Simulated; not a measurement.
# Ge8Au2, r2SCAN: a self-consistent calculation at fixed positions

Program: an electronic-structure code (development build), plane waves with its own PAW datasets. The cell is a known structure type with other elements put in, at an estimated volume. It was generated, and needn't be a real material.

## Input

Lengths are in Å, energies in eV and positions fractional. Keys for the starting density, mixing and convergence are left out.

```yaml
crystal:
  lattice:
    - [-5.799781, 0.0, 0.0]
    - [0.0, -5.803165, 0.0]
    - [0.0, 2.901582, 5.212758]
  atoms:
    - { symbol: Ge, position: [0.8361, 0.7813, 0.2416] }
    - { symbol: Ge, position: [0.1639, 0.4603, 0.2416] }
    - { symbol: Ge, position: [0.6639, 0.2813, 0.2416] }
    - { symbol: Ge, position: [0.3361, 0.9603, 0.2416] }
    - { symbol: Au, position: [0.0, 0.0, 0.0] }
    - { symbol: Au, position: [0.5, 0.5, 0.0] }
    - { symbol: Ge, position: [0.6688, 0.6949, 0.7182] }
    - { symbol: Ge, position: [0.3312, 0.0233, 0.7182] }
    - { symbol: Ge, position: [0.8312, 0.1949, 0.7182] }
    - { symbol: Ge, position: [0.1688, 0.5233, 0.7182] }
kpoints:
  mp_grid: { grid: [3, 4, 4], shift: [0.0, 0.0, 0.0] }
magnetization:
  spin_polarized: false
scf:
  occupations: { method: tetrahedron }
  lower_state_search: "off"
hamiltonian:
  pseudopotentials: { kind: paw }
  xc: r2scan
basis:
  ecutwfc: 500
```

## Result

- Free energy: -60746.2833 eV per cell, -6074.6283 eV per atom (its zero depends on the PAW datasets)
- Valence electrons: 150
- k-points at the start of the run: 14
- Spin: not polarised

Electrons near each atom are the smooth valence density's integral over a sphere (radii in Å: Ge 1.40, Au 1.40). The spheres may overlap, only waves up to 11 Å⁻¹ are summed, and the values aren't ionic charges.

| Atom | Electrons |
|---|---|
| Ge 1 | 13.05 |
| Ge 2 | 13.05 |
| Ge 3 | 13.05 |
| Ge 4 | 13.05 |
| Au 5 | 18.36 |
| Au 6 | 18.36 |
| Ge 7 | 12.92 |
| Ge 8 | 12.92 |
| Ge 9 | 12.92 |
| Ge 10 | 12.92 |

Long-wave Fourier components of the smooth valence density, as its integral over the cell times exp(-iG·r), in electrons:

| h k l | d, Å | Re | Im |
|---|---|---|---|
| 0 0 1 | 5.213 | 24.8 | -0.91 |
| 1 1 0 | 3.817 | 12.2 | -0.22 |
| 1 1 -1 | 3.817 | 12.2 | 0.22 |
| 1 -1 0 | 3.817 | 12.2 | 0.22 |
| 1 -1 1 | 3.817 | 12.2 | -0.22 |
| 0 2 -1 | 2.902 | -11.5 | 0.00 |
| 2 0 0 | 2.900 | -14.8 | 0.00 |
| 1 1 -2 | 2.652 | 35.1 | -3.28 |
| 1 -1 2 | 2.652 | 35.1 | 3.28 |
| 1 1 1 | 2.652 | 35.1 | 3.28 |
| 1 -1 -1 | 2.652 | 35.1 | -3.28 |
| 0 0 2 | 2.606 | -47.6 | -17.5 |
| 1 2 -1 | 2.595 | 0.18 | 0.00 |
| 1 -2 1 | 2.595 | -0.18 | 0.00 |

This state isn't known to be the ground state.
